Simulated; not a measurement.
# Ga4Pr2, r2SCAN: a self-consistent calculation at fixed positions

Program: an electronic-structure code (development build), plane waves with its own PAW datasets. The cell matches entry 1523114 of the Crystallography Open Database, at 1.030 times its volume per atom.

## Input

Lengths are in Å, energies in eV and positions fractional. Keys for the starting density, mixing and convergence are left out.

```yaml
crystal:
  lattice:
    - [8.64435731, 0.0, 0.0]
    - [-2.16108933, 3.7431178, 0.0]
    - [0.0, 0.0, 4.32823778]
  atoms:
    - { symbol: Ga, position: [0.16665, 0.6667, 0.5] }
    - { symbol: Ga, position: [0.66665, 0.6667, 0.5] }
    - { symbol: Ga, position: [0.3333, 0.3333, 0.5] }
    - { symbol: Ga, position: [0.8333, 0.3333, 0.5] }
    - { symbol: Pr, position: [0.0, 0.0, 0.0] }
    - { symbol: Pr, position: [0.5, 0.0, 0.0] }
kpoints:
  mp_grid: { grid: [3, 5, 4], shift: [0.5, 0.5, 0.0] }
magnetization:
  spin_polarized: true
scf:
  occupations: { method: fermi_dirac }
hamiltonian:
  pseudopotentials: { kind: paw }
  xc: r2scan
basis:
  ecutwfc: 500
```

## Result

- Free energy: -29063.0805 eV per cell, -4843.8468 eV per atom (its zero depends on the PAW datasets)
- Energy extrapolated to zero smearing: -29062.9792 eV per cell
- Valence electrons: 78
- k-points at the start of the run: 31 (the crystal's symmetry wasn't imposed)
- Spin: collinear
- Total spin moment of the cell: about 0.0 μB

Electrons near each atom are the smooth valence density's integral over a sphere (radii in Å: Ga 1.40, Pr 1.40). The spheres may overlap, only waves up to 11 Å⁻¹ are summed, and the values aren't ionic charges. The spin moments are the program's own, from other spheres that don't overlap.

| Atom | Electrons | Spin moment, μB |
|---|---|---|
| Ga 1 | 12.24 | 0.01 |
| Ga 2 | 12.24 | -0.01 |
| Ga 3 | 12.24 | -0.01 |
| Ga 4 | 12.24 | 0.01 |
| Pr 5 | 10.36 | -2.27 |
| Pr 6 | 10.36 | 2.27 |

Long-wave Fourier components of the smooth valence density, as its integral over the cell times exp(-iG·r), in electrons:

| h k l | d, Å | Re | Im |
|---|---|---|---|
| 0 0 1 | 4.328 | -26.2 | 0.00 |
| 0 1 0 | 3.743 | -5.88 | 0.00 |
| 2 -1 0 | 3.743 | -5.87 | -0.01 |
| 2 0 0 | 3.743 | -5.89 | -0.01 |
| 0 1 1 | 2.831 | 27.9 | 0.00 |
| 0 1 -1 | 2.831 | 27.9 | 0.00 |
| 2 -1 1 | 2.831 | 27.9 | 0.01 |
| 2 -1 -1 | 2.831 | 27.9 | 0.01 |
| 2 0 1 | 2.831 | 27.9 | 0.01 |
| 2 0 -1 | 2.831 | 27.9 | 0.01 |
| 0 0 2 | 2.164 | 35.4 | 0.00 |
| 2 -2 0 | 2.161 | 35.4 | 0.01 |
| 2 1 0 | 2.161 | 35.3 | 0.01 |
| 4 -1 0 | 2.161 | 35.4 | 0.02 |

This state isn't known to be the ground state. An open f shell has many self-consistent states, and a run often ends in a higher one.
